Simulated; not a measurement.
# ThGe, a composed functional: a self-consistent calculation at fixed positions

Program: an electronic-structure code (development build), plane waves with its own PAW datasets. The cell is a known structure type with other elements put in, at an estimated volume. It was generated, and needn't be a real material.

## Input

Lengths are in Å, energies in eV and positions fractional. Keys for the starting density, mixing and convergence are left out.

```yaml
crystal:
  lattice:
    - [0.0, 2.992, 2.992]
    - [2.992, 0.0, 2.992]
    - [2.992, 2.992, 0.0]
  atoms:
    - { symbol: Th, position: [0.0, 0.0, 0.0] }
    - { symbol: Ge, position: [0.5, 0.5, 0.5] }
kpoints:
  mp_grid: { grid: [3, 3, 3], shift: [0, 0, 0] }
magnetization:
  spin_polarized: false
scf:
  occupations: { method: cold, width: 0.0667 }
hamiltonian:
  pseudopotentials: { kind: paw }
  xc: { preset: r2scan0, exx: 0.054 }
basis:
  ecutwfc: 500
```

## Result

The hybrid ran on the mesh above. Its free energy and density were then corrected to a 5×5×5 mesh, by adding the change that an r2SCAN run showed between the two meshes.

- Free energy: -17548.2576 eV per cell, -8774.1288 eV per atom (its zero depends on the PAW datasets)
- Valence electrons: 26
- k-points at the start of the run: 4
- Spin: not polarised

Electrons near each atom are the smooth valence density's integral over a sphere (radii in Å: Th 1.40, Ge 1.40). The spheres may overlap, only waves up to 11 Å⁻¹ are summed, and the values aren't ionic charges.

| Atom | Electrons |
|---|---|
| Th 1 | 8.47 |
| Ge 2 | 13.32 |

Long-wave Fourier components of the smooth valence density, as its integral over the cell times exp(-iG·r), in electrons:

| h k l | d, Å | Re | Im |
|---|---|---|---|
| 0 0 1 | 3.455 | -5.70 | 0.00 |
| 0 1 0 | 3.455 | -5.70 | 0.00 |
| 1 0 0 | 3.455 | -5.70 | 0.00 |
| 1 1 1 | 3.455 | -5.70 | 0.00 |
| 0 1 1 | 2.992 | 13.4 | 0.00 |
| 1 0 1 | 2.992 | 13.4 | 0.00 |
| 1 1 0 | 2.992 | 13.4 | 0.00 |
| 0 1 -1 | 2.116 | 8.93 | 0.00 |
| 1 0 -1 | 2.116 | 8.93 | 0.00 |
| 1 1 2 | 2.116 | 8.93 | 0.00 |
| 1 2 1 | 2.116 | 8.93 | 0.00 |
| 1 -1 0 | 2.116 | 8.93 | 0.00 |
| 2 1 1 | 2.116 | 8.93 | 0.00 |
| 0 1 2 | 1.804 | -6.08 | 0.00 |

This state isn't known to be the ground state.
